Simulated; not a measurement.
# Al, PBE: a self-consistent calculation at fixed positions

Program: an electronic-structure code (development build), plane waves with its own PAW datasets. The system is an isolated atom, molecule or cluster in a periodic box.

## Input

Lengths are in Å, energies in eV and positions fractional. Keys for the starting density, mixing and convergence are left out.

```yaml
crystal:
  lattice:
    - [9.352664, 0.0, 0.0]
    - [0.0, 6.556439, 0.0]
    - [0.0, 0.0, 7.371274]
  atoms:
    - { symbol: Al, position: [0.139469, 0.16642, 0.583342] }
kpoints:
  mp_grid: { grid: [1, 1, 1], shift: [0.0, 0.0, 0.0] }
magnetization:
  spin_polarized: false
scf:
  occupations: { method: fermi_dirac }
  lower_state_search: "off"
hamiltonian:
  pseudopotentials: { kind: paw }
  xc: pbe
basis:
  ecutwfc: 420
```

## Result

- Free energy: -534.0159 eV per cell, -534.0159 eV per atom (its zero depends on the PAW datasets)
- Energy extrapolated to zero smearing: -533.8924 eV per cell
- Valence electrons: 3
- k-points at the start of the run: 1
- Spin: not polarised

Electrons near each atom are the smooth valence density's integral over a sphere (radii in Å: Al 1.40). The spheres may overlap, only waves up to 11 Å⁻¹ are summed, and the values aren't ionic charges.

| Atom | Electrons |
|---|---|
| Al 1 | 1.53 |

Long-wave Fourier components of the smooth valence density, as its integral over the cell times exp(-iG·r), in electrons:

| h k l | d, Å | Re | Im |
|---|---|---|---|
| 1 0 0 | 9.353 | 1.53 | -1.83 |
| 0 0 1 | 7.371 | -1.90 | 1.09 |
| 0 1 0 | 6.556 | 1.05 | -1.81 |
| 1 0 1 | 5.789 | -0.30 | 1.74 |
| 1 0 -1 | 5.789 | -1.65 | 0.61 |
| 1 1 0 | 5.369 | -0.58 | -1.58 |
| 1 -1 0 | 5.369 | 1.66 | 0.28 |
| 0 1 1 | 4.899 | 0.00 | 1.55 |
| 0 1 -1 | 4.899 | -1.34 | 0.77 |
| 2 0 0 | 4.676 | -0.22 | -1.21 |
| 1 1 1 | 4.340 | 0.97 | 0.81 |
| 1 1 -1 | 4.340 | -0.22 | 1.24 |
| 1 -1 1 | 4.340 | -1.18 | 0.44 |
| 1 -1 -1 | 4.340 | -0.97 | -0.80 |

This state isn't known to be the ground state.
